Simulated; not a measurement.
# SnLuPd2, a composed functional: a self-consistent calculation at fixed positions

Program: an electronic-structure code (development build), plane waves with its own PAW datasets. The cell is strained, with displaced atoms. It was generated, and needn't be a real material.

## Input

Lengths are in Å, energies in eV and positions fractional. Keys for the starting density, mixing and convergence are left out.

```yaml
crystal:
  lattice:
    - [-0.009266, 3.385094, 3.360429]
    - [3.312731, 0.001444, 3.349719]
    - [3.248566, 3.310219, 0.065608]
  atoms:
    - { symbol: Sn, position: [0.496525, 0.507454, 0.526573] }
    - { symbol: Lu, position: [0.994036, 0.005473, 0.023832] }
    - { symbol: Pd, position: [0.265944, 0.250619, 0.257093], spin: 1.0 }
    - { symbol: Pd, position: [0.72, 0.811441, 0.688009], spin: 1.0 }
kpoints:
  mp_grid: { grid: [3, 3, 3], shift: [0, 0, 0] }
magnetization:
  spin_polarized: true
scf:
  occupations: { method: fermi_dirac }
hamiltonian:
  pseudopotentials: { kind: paw }
  xc:
    exchange: pbe
    correlation: pbe
    exx: { coeff: 0.466, omega: 0.278 }
basis:
  ecutwfc: 420
```

## Result

The hybrid ran on the mesh above. Its free energy and density were then corrected to a 5×5×5 mesh, by adding the change that a PBE run showed between the two meshes.

- Free energy: -34723.3601 eV per cell, -8680.8400 eV per atom (its zero depends on the PAW datasets)
- Valence electrons: 75
- k-points at the start of the run: 14
- Spin: collinear, with every site's spin moment under 0.01 μB

Electrons near each atom are the smooth valence density's integral over a sphere (radii in Å: Sn 1.40, Lu 1.40, Pd 1.40). The spheres may overlap, only waves up to 11 Å⁻¹ are summed, and the values aren't ionic charges.

| Atom | Electrons |
|---|---|
| Sn 1 | 12.37 |
| Lu 2 | 22.95 |
| Pd 3 | 17.51 |
| Pd 4 | 17.57 |

Long-wave Fourier components of the smooth valence density, as its integral over the cell times exp(-iG·r), in electrons:

| h k l | d, Å | Re | Im |
|---|---|---|---|
| 1 0 0 | 3.866 | 5.60 | 0.33 |
| 1 1 1 | 3.853 | 14.3 | -0.86 |
| 0 1 0 | 3.851 | 14.8 | -1.23 |
| 0 0 1 | 3.752 | 3.66 | -2.31 |
| 1 0 1 | 3.346 | 3.72 | -8.49 |
| 1 1 0 | 3.321 | 2.02 | 3.66 |
| 0 1 1 | 3.284 | 1.21 | -4.63 |
| 2 1 1 | 2.385 | 38.8 | -1.50 |
| 1 -1 0 | 2.370 | 38.1 | 5.68 |
| 1 2 1 | 2.355 | 38.7 | -7.32 |
| 0 1 -1 | 2.330 | 36.2 | -3.64 |
| 1 1 2 | 2.318 | 36.0 | -3.11 |
| 1 0 -1 | 2.316 | 38.1 | 1.50 |
| 2 0 1 | 2.035 | 14.7 | 1.60 |

This state isn't known to be the ground state.
